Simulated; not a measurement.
# Bi2K6, r2SCAN: a self-consistent calculation at fixed positions

Program: an electronic-structure code (development build), plane waves with its own PAW datasets. The cell is strained, with displaced atoms. It was generated, and needn't be a real material.

## Input

Lengths are in Å, energies in eV and positions fractional. Keys for the starting density, mixing and convergence are left out.

```yaml
crystal:
  lattice:
    - [3.123203, 5.410553, -0.001034]
    - [-3.125836, 5.412073, -0.000942]
    - [-0.000163, -0.002019, 11.060819]
  atoms:
    - { symbol: Bi, position: [0.292021, 0.327386, 0.261713] }
    - { symbol: Bi, position: [0.701218, 0.613358, 0.707233] }
    - { symbol: K, position: [0.012389, 0.988457, 0.2521] }
    - { symbol: K, position: [0.980461, 0.032897, 0.750372] }
    - { symbol: K, position: [0.307741, 0.352357, 0.581614] }
    - { symbol: K, position: [0.693594, 0.685235, 0.107208] }
    - { symbol: K, position: [0.371196, 0.306532, 0.923752] }
    - { symbol: K, position: [0.66718, 0.666616, 0.41255] }
kpoints:
  mp_grid: { grid: [4, 4, 2], shift: [0.0, 0.0, 0.5] }
magnetization:
  spin_polarized: false
scf:
  occupations: { method: fermi_dirac }
  lower_state_search: "off"
hamiltonian:
  pseudopotentials: { kind: paw }
  xc: r2scan
basis:
  ecutwfc: 500
```

## Result

- Free energy: -34080.4289 eV per cell, -4260.0536 eV per atom (its zero depends on the PAW datasets)
- Energy extrapolated to zero smearing: -34080.4235 eV per cell
- Valence electrons: 84
- k-points at the start of the run: 16
- Spin: not polarised

Electrons near each atom are the smooth valence density's integral over a sphere (radii in Å: Bi 1.40, K 1.40). The spheres may overlap, only waves up to 11 Å⁻¹ are summed, and the values aren't ionic charges.

| Atom | Electrons |
|---|---|
| Bi 1 | 12.90 |
| Bi 2 | 12.90 |
| K 3 | 7.84 |
| K 4 | 7.85 |
| K 5 | 7.83 |
| K 6 | 7.82 |
| K 7 | 7.81 |
| K 8 | 7.85 |

Long-wave Fourier components of the smooth valence density, as the integral over the cell of the density times exp(-iG·r), in electrons:

| h k l | d, Å | Re | Im |
|---|---|---|---|
| 0 0 1 | 11.061 | -5.50 | -2.09 |
| 0 0 2 | 5.530 | -25.0 | -5.25 |
| 0 1 0 | 5.413 | -14.3 | -3.49 |
| 1 1 0 | 5.411 | -15.5 | -2.24 |
| 1 0 0 | 5.411 | -6.34 | 1.19 |
| 0 1 -1 | 4.862 | 8.17 | 0.53 |
| 0 1 1 | 4.862 | 1.61 | -5.18 |
| 1 1 -1 | 4.862 | -5.91 | -1.77 |
| 1 0 -1 | 4.861 | 11.1 | -0.52 |
| 1 1 1 | 4.860 | 8.62 | 9.78 |
| 1 0 1 | 4.860 | -10.9 | -1.50 |
| 0 1 -2 | 3.869 | -11.8 | -2.64 |
| 1 1 -2 | 3.869 | -1.97 | 0.82 |
| 0 1 2 | 3.868 | -0.11 | 6.11 |

This state isn't known to be the ground state.
